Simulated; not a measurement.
# Ga2Ca2N2, PBE: a self-consistent calculation at fixed positions

Program: an electronic-structure code (development build), plane waves with its own PAW datasets. The cell is strained, with displaced atoms. It was generated, and needn't be a real material.

## Input

Lengths are in Å, energies in eV and positions fractional. Keys for the starting density, mixing and convergence are left out.

```yaml
crystal:
  lattice:
    - [3.633352, 0.028149, -0.004638]
    - [0.028149, 3.672613, -0.03818]
    - [-0.009819, -0.08083, 7.805446]
  atoms:
    - { symbol: Ga, position: [0.979709, 0.531821, 0.098749] }
    - { symbol: Ga, position: [0.538329, 0.034197, 0.927424] }
    - { symbol: Ca, position: [0.014346, 0.504511, 0.659533] }
    - { symbol: Ca, position: [0.531307, 0.02071, 0.339203] }
    - { symbol: "N", position: [0.012001, 0.502745, 0.338683] }
    - { symbol: "N", position: [0.481454, 0.020438, 0.648369] }
kpoints:
  mp_grid: { grid: [5, 5, 3], shift: [0.5, 0.0, 0.5] }
magnetization:
  spin_polarized: false
scf:
  occupations: { method: fermi_dirac }
  lower_state_search: "off"
hamiltonian:
  pseudopotentials: { kind: paw }
  xc: pbe
basis:
  ecutwfc: 420
```

## Result

- Free energy: -11971.2167 eV per cell, -1995.2028 eV per atom (its zero depends on the PAW datasets)
- Energy extrapolated to zero smearing: -11971.1906 eV per cell
- Valence electrons: 56
- k-points at the start of the run: 38
- Spin: not polarised

Electrons near each atom are the smooth valence density's integral over a sphere (radii in Å: Ga 1.40, Ca 1.40, N 1.02). The spheres may overlap, only waves up to 11 Å⁻¹ are summed, and the values aren't ionic charges.

| Atom | Electrons |
|---|---|
| Ga 1 | 12.25 |
| Ga 2 | 11.90 |
| Ca 3 | 8.50 |
| Ca 4 | 8.57 |
| N 5 | 4.75 |
| N 6 | 4.64 |

Long-wave Fourier components of the smooth valence density, as its integral over the cell times exp(-iG·r), in electrons:

| h k l | d, Å | Re | Im |
|---|---|---|---|
| 0 0 1 | 7.804 | 5.76 | -1.96 |
| 0 0 2 | 3.902 | 0.81 | -1.93 |
| 0 1 0 | 3.672 | -0.12 | -1.26 |
| 1 0 0 | 3.633 | 0.32 | 3.57 |
| 0 1 -1 | 3.349 | -1.02 | -5.15 |
| 1 0 -1 | 3.296 | -1.76 | 8.62 |
| 0 1 1 | 3.296 | 2.20 | 5.71 |
| 1 0 1 | 3.291 | 0.83 | -2.41 |
| 0 1 -2 | 2.702 | -0.51 | -18.1 |
| 1 0 -2 | 2.662 | -0.73 | 19.3 |
| 1 0 2 | 2.656 | -4.74 | -16.1 |
| 0 1 2 | 2.647 | 6.06 | 17.4 |
| 1 1 0 | 2.603 | -31.4 | 6.76 |
| 0 0 3 | 2.601 | 15.4 | 1.00 |

This state isn't known to be the ground state.
